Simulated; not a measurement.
# Ni2, a composed functional: a self-consistent calculation at fixed positions

Program: an electronic-structure code (development build), plane waves with its own PAW datasets. The cell is a known structure type with other elements put in, at an estimated volume. It was generated, and needn't be a real material.

## Input

Lengths are in Å, energies in eV and positions fractional. Keys for the starting density, mixing and convergence are left out.

```yaml
crystal:
  lattice:
    - [2.473609, 0.0, 0.0]
    - [-1.236804, 2.14221, 0.0]
    - [0.0, 0.0, 4.600727]
  atoms:
    - { symbol: Ni, position: [0.33333, 0.66667, 0.25] }
    - { symbol: Ni, position: [0.66666, 0.33333, 0.75] }
kpoints:
  mp_grid: { grid: [5, 5, 2], shift: [0, 0, 0] }
magnetization:
  spin_polarized: false
scf:
  occupations: { method: fermi_dirac }
hamiltonian:
  pseudopotentials: { kind: paw }
  xc: { exchange: pbe, correlation: pbe, exx: { coeff: 0.439 } }
basis:
  ecutwfc: 420
```

## Result

The hybrid ran on the mesh above. Its free energy and density were then corrected to a 8×8×4 mesh, by adding the change that a PBE run showed between the two meshes.

- Free energy: -11671.5044 eV per cell, -5835.7522 eV per atom (its zero depends on the PAW datasets)
- Valence electrons: 36
- k-points at the start of the run: 10
- Spin: not polarised

Electrons near each atom are the smooth valence density's integral over a sphere (radii in Å: Ni 1.38). The spheres may overlap, only waves up to 11 Å⁻¹ are summed, and the values aren't ionic charges.

| Atom | Electrons |
|---|---|
| Ni 1 | 17.70 |
| Ni 2 | 17.70 |

Long-wave Fourier components of the smooth valence density, as its integral over the cell times exp(-iG·r), in electrons:

| h k l | d, Å | Re | Im |
|---|---|---|---|
| 0 0 2 | 2.300 | -23.3 | 0.00 |
| 0 1 0 | 2.142 | -11.2 | 0.00 |
| 1 -1 0 | 2.142 | -11.2 | 0.00 |
| 1 0 0 | 2.142 | -11.2 | 0.00 |
| 0 1 1 | 1.942 | 17.9 | 0.00 |
| 0 1 -1 | 1.942 | -17.9 | 0.00 |
| 1 -1 1 | 1.942 | 17.9 | 0.00 |
| 1 -1 -1 | 1.942 | -17.9 | 0.00 |
| 1 0 1 | 1.942 | -17.9 | 0.00 |
| 1 0 -1 | 1.942 | 17.9 | 0.00 |
| 0 1 2 | 1.568 | 8.31 | 0.00 |
| 0 1 -2 | 1.568 | 8.31 | 0.00 |
| 1 0 2 | 1.568 | 8.31 | 0.00 |
| 1 0 -2 | 1.568 | 8.31 | 0.00 |

A later search on this cell and these settings reached a state 205 meV per atom lower, so the state above isn't the ground state.
